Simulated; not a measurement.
# Tm3Pt3V3, PBE +U: a self-consistent calculation at fixed positions

Program: an electronic-structure code (development build), plane waves with its own PAW datasets. The cell is a known structure type with other elements put in, at an estimated volume. It was generated, and needn't be a real material.

## Input

Lengths are in Å, energies in eV and positions fractional. Keys for the starting density, mixing and convergence are left out.

```yaml
crystal:
  lattice:
    - [3.57260158, 6.18792458, 0.0]
    - [-3.57260158, 6.18792458, 0.0]
    - [0.0, 0.0, 3.93615367]
  atoms:
    - { symbol: Tm, position: [0.4124, 0.5876, 0.0], spin: 2.0 }
    - { symbol: Tm, position: [0.5876, 0.0, 0.0], spin: -2.0 }
    - { symbol: Tm, position: [0.0, 0.4124, 0.0], spin: 2.0 }
    - { symbol: Pt, position: [0.0, 0.0, 0.0] }
    - { symbol: V, position: [0.7571, 0.2429, 0.5], spin: -2.0 }
    - { symbol: V, position: [0.2429, 0.0, 0.5], spin: 2.0 }
    - { symbol: V, position: [0.0, 0.7571, 0.5], spin: -2.0 }
    - { symbol: Pt, position: [0.3333, 0.3334, 0.5] }
    - { symbol: Pt, position: [0.6667, 0.6666, 0.5] }
kpoints:
  mp_grid: { grid: [3, 3, 5], shift: [0.0, 0.0, 0.0] }
magnetization:
  spin_polarized: true
scf:
  occupations: { method: fermi_dirac }
hamiltonian:
  pseudopotentials: { kind: paw }
  xc: pbe
  hubbard:
    projectors: all-electron-ortho-atomic
    sites:
      - { species: Tm, l: f, u_eff: 4.59 }
      - { species: V, l: d, u_eff: 4.07 }
basis:
  ecutwfc: 420
```

## Result

- Free energy: -85034.8159 eV per cell, -9448.3129 eV per atom (its zero depends on the PAW datasets)
- Energy extrapolated to zero smearing: -85034.6587 eV per cell
- Valence electrons: 162
- k-points at the start of the run: 23 (the crystal's symmetry wasn't imposed)
- Spin: collinear
- Total spin moment of the cell: about -1.6 μB

Electrons near each atom are the smooth valence density's integral over a sphere (radii in Å: Tm 1.40, Pt 1.40, V 1.40). The spheres may overlap, only waves up to 11 Å⁻¹ are summed, and the values aren't ionic charges. The spin moments are the program's own, from other spheres that don't overlap.

| Atom | Electrons | Spin moment, μB |
|---|---|---|
| Tm 1 | 21.00 | 1.41 |
| Tm 2 | 21.00 | -1.42 |
| Tm 3 | 20.99 | 1.42 |
| Pt 4 | 17.26 | -0.01 |
| V 5 | 12.17 | -2.69 |
| V 6 | 12.18 | 2.71 |
| V 7 | 12.08 | -2.48 |
| Pt 8 | 17.14 | -0.01 |
| Pt 9 | 17.14 | -0.01 |

Long-wave Fourier components of the smooth valence density, as its integral over the cell times exp(-iG·r), in electrons:

| h k l | d, Å | Re | Im |
|---|---|---|---|
| 0 1 0 | 6.188 | -2.00 | -0.03 |
| 1 0 0 | 6.188 | -2.00 | 0.00 |
| 1 1 0 | 6.188 | -1.98 | -0.03 |
| 0 0 1 | 3.936 | 11.1 | 0.00 |
| 1 -1 0 | 3.573 | 7.50 | 15.7 |
| 1 2 0 | 3.573 | 7.60 | 15.6 |
| 2 1 0 | 3.573 | 7.50 | -15.7 |
| 0 1 1 | 3.321 | 2.30 | 0.07 |
| 0 1 -1 | 3.321 | 2.30 | 0.07 |
| 1 0 1 | 3.321 | 2.32 | 0.02 |
| 1 0 -1 | 3.321 | 2.32 | 0.03 |
| 1 1 1 | 3.321 | 2.31 | 0.10 |
| 1 1 -1 | 3.321 | 2.30 | 0.10 |
| 0 2 0 | 3.094 | 22.1 | 0.01 |

This state isn't known to be the ground state. An open f shell has many self-consistent states, and a run often ends in a higher one.
